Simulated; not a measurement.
# Mn8Ni8, PBE +U: a self-consistent calculation at fixed positions

Program: an electronic-structure code (development build), plane waves with its own PAW datasets. The cell is a crystal's, with a point defect. It was generated, and needn't be a real material.

## Input

Lengths are in Å, energies in eV and positions fractional. Keys for the starting density, mixing and convergence are left out.

```yaml
crystal:
  lattice:
    - [5.259062, -0.040127, 0.024926]
    - [-0.040127, 5.259206, -0.000756]
    - [0.03333, -0.001011, 7.02291]
  atoms:
    - { symbol: Mn, position: [0.247048, 0.243236, 0.251239], spin: 4.5 }
    - { symbol: Ni, position: [0.247132, 0.247745, 0.746635], spin: 2.0 }
    - { symbol: Ni, position: [0.243827, 0.747802, 0.252203], spin: 2.0 }
    - { symbol: Ni, position: [0.249895, 0.748383, 0.757358], spin: 2.0 }
    - { symbol: Ni, position: [0.749941, 0.247411, 0.249452], spin: 2.0 }
    - { symbol: Ni, position: [0.737653, 0.257041, 0.751396], spin: 2.0 }
    - { symbol: Ni, position: [0.753359, 0.755221, 0.247319], spin: 2.0 }
    - { symbol: Ni, position: [0.754669, 0.74873, 0.74856], spin: 2.0 }
    - { symbol: Mn, position: [0.002245, 0.002161, 0.999402], spin: 4.5 }
    - { symbol: Mn, position: [0.00564, 0.002289, 0.506319], spin: 4.5 }
    - { symbol: Ni, position: [0.003491, 0.498789, 0.002257], spin: 2.0 }
    - { symbol: Mn, position: [0.002058, 0.500959, 0.484902], spin: 4.5 }
    - { symbol: Mn, position: [0.499788, 0.998624, 0.997701], spin: 4.5 }
    - { symbol: Mn, position: [0.503029, 0.006026, 0.495772], spin: 4.5 }
    - { symbol: Mn, position: [0.504166, 0.499538, 0.004096], spin: 4.5 }
    - { symbol: Mn, position: [0.49645, 0.503404, 0.500857], spin: 4.5 }
kpoints:
  mp_grid: { grid: [4, 4, 3], shift: [0.0, 0.0, 0.5] }
magnetization:
  spin_polarized: true
scf:
  occupations: { method: fermi_dirac, width: 0.0184 }
hamiltonian:
  pseudopotentials: { kind: paw }
  xc: pbe
  hubbard:
    sites:
      - { species: Mn, l: d, u_eff: 4.77 }
      - { species: Ni, l: d, u_eff: 1.62 }
    projectors: all-electron-ortho-atomic
basis:
  ecutwfc: 420
```

## Result

- Free energy: -77886.6656 eV per cell, -4867.9166 eV per atom (its zero depends on the PAW datasets)
- Energy extrapolated to zero smearing: -77886.6632 eV per cell
- Valence electrons: 264
- k-points at the start of the run: 26
- Spin: collinear

Electrons near each atom are the smooth valence density's integral over a sphere (radii in Å: Mn 1.40, Ni 1.38). The spheres may overlap, only waves up to 11 Å⁻¹ are summed, and the values aren't ionic charges. The spin moments are the program's own, from other spheres that don't overlap.

| Atom | Electrons | Spin moment, μB |
|---|---|---|
| Mn 1 | 14.71 | 3.86 |
| Ni 2 | 17.94 | -0.08 |
| Ni 3 | 18.02 | 0.08 |
| Ni 4 | 17.92 | -0.05 |
| Ni 5 | 18.01 | 0.09 |
| Ni 6 | 17.92 | -0.03 |
| Ni 7 | 17.94 | -0.04 |
| Ni 8 | 17.92 | -0.07 |
| Mn 9 | 14.50 | -4.12 |
| Mn 10 | 14.55 | -4.07 |
| Ni 11 | 17.86 | -0.26 |
| Mn 12 | 14.55 | 4.04 |
| Mn 13 | 14.56 | 4.09 |
| Mn 14 | 14.55 | 4.07 |
| Mn 15 | 14.49 | -4.12 |
| Mn 16 | 14.53 | -4.12 |

Long-wave Fourier components of the smooth valence density, as the integral over the cell of the density times exp(-iG·r), in electrons:

| h k l | d, Å | Re | Im |
|---|---|---|---|
| 0 0 1 | 7.023 | 3.69 | 1.78 |
| 0 1 0 | 5.259 | -2.95 | 2.74 |
| 1 0 0 | 5.258 | 4.02 | 2.34 |
| 1 0 1 | 4.229 | 6.80 | -1.42 |
| 0 1 -1 | 4.210 | -6.74 | 0.75 |
| 0 1 1 | 4.209 | -0.07 | 1.14 |
| 1 0 -1 | 4.190 | 0.01 | 2.71 |
| 1 -1 0 | 3.747 | -6.67 | -2.10 |
| 1 1 0 | 3.690 | 0.00 | 1.45 |
| 0 0 2 | 3.511 | -20.6 | 1.83 |
| 1 -1 1 | 3.315 | -2.45 | 5.14 |
| 1 -1 -1 | 3.296 | -6.19 | -5.03 |
| 1 1 1 | 3.276 | -1.84 | -2.51 |
| 1 1 -1 | 3.258 | -3.19 | 1.05 |

This state isn't known to be the ground state.
